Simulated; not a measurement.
# Bi2EuIH4, PBE +U: a self-consistent calculation at fixed positions

Program: an electronic-structure code (development build), plane waves with its own PAW datasets. The cell is a known structure type with other elements put in, at an estimated volume. It was generated, and needn't be a real material.

## Input

Lengths are in Å, energies in eV and positions fractional. Keys for the starting density, mixing and convergence are left out.

```yaml
crystal:
  lattice:
    - [3.8705622, 0.0, 0.0]
    - [0.0, 3.8705622, 0.0]
    - [0.0, 0.0, 9.43204033]
  atoms:
    - { symbol: Bi, position: [0.5, 0.5, 0.7392] }
    - { symbol: Bi, position: [0.5, 0.5, 0.2608] }
    - { symbol: Eu, position: [0.0, 0.0, 0.0] }
    - { symbol: I, position: [0.0, 0.0, 0.5] }
    - { symbol: H, position: [0.5, 0.0, 0.854] }
    - { symbol: H, position: [0.0, 0.5, 0.854] }
    - { symbol: H, position: [0.5, 0.0, 0.146] }
    - { symbol: H, position: [0.0, 0.5, 0.146] }
kpoints:
  mp_grid: { grid: [5, 5, 2], shift: [0.5, 0.5, 0.5] }
magnetization:
  spin_polarized: true
scf:
  occupations: { method: fermi_dirac }
hamiltonian:
  pseudopotentials: { kind: paw }
  xc: pbe
  hubbard: { projectors: atomic, sites: [{ species: Eu, l: f, u_eff: 2.62 }] }
basis:
  ecutwfc: 420
```

## Result

- Free energy: -41135.6310 eV per cell, -5141.9539 eV per atom (its zero depends on the PAW datasets)
- Energy extrapolated to zero smearing: -41135.5828 eV per cell
- Valence electrons: 68
- k-points at the start of the run: 6
- Spin: collinear
- Total spin moment of the cell: about 7.1 μB

Electrons near each atom are the smooth valence density's integral over a sphere (radii in Å: Bi 1.40, Eu 1.40, I 1.40, H 0.66). The spheres may overlap, only waves up to 11 Å⁻¹ are summed, and the values aren't ionic charges. The spin moments are the program's own, from other spheres that don't overlap.

| Atom | Electrons | Spin moment, μB |
|---|---|---|
| Bi 1 | 12.74 | 0.00 |
| Bi 2 | 12.74 | 0.00 |
| Eu 3 | 14.90 | 6.58 |
| I 4 | 15.08 | 0.01 |
| H 5 | 0.64 | 0.00 |
| H 6 | 0.64 | 0.00 |
| H 7 | 0.64 | 0.00 |
| H 8 | 0.64 | 0.00 |

Eigenvalues of the Hubbard occupation matrices (spin up; spin down):

- Eu 3 4f: 0.97 0.97 0.98 0.98 0.99 0.99 0.99; 0.00 0.00 0.00 0.00 0.00 0.01 0.01

Long-wave Fourier components of the smooth valence density, as its integral over the cell times exp(-iG·r), in electrons:

| h k l | d, Å | Re | Im |
|---|---|---|---|
| 0 0 1 | 9.432 | 0.27 | 0.00 |
| 0 0 2 | 4.716 | 3.66 | 0.00 |
| 0 1 0 | 3.871 | 4.11 | 0.00 |
| 1 0 0 | 3.871 | 4.11 | 0.00 |
| 0 1 1 | 3.581 | 0.79 | 0.00 |
| 0 1 -1 | 3.581 | 0.79 | 0.00 |
| 1 0 1 | 3.581 | 0.79 | 0.00 |
| 1 0 -1 | 3.581 | 0.79 | 0.00 |
| 0 0 3 | 3.144 | 0.25 | 0.00 |
| 0 1 2 | 2.992 | 35.4 | 0.00 |
| 0 1 -2 | 2.992 | 35.4 | 0.00 |
| 1 0 2 | 2.992 | 35.4 | 0.00 |
| 1 0 -2 | 2.992 | 35.4 | 0.00 |
| 1 1 0 | 2.737 | 29.8 | 0.00 |

This state isn't known to be the ground state.
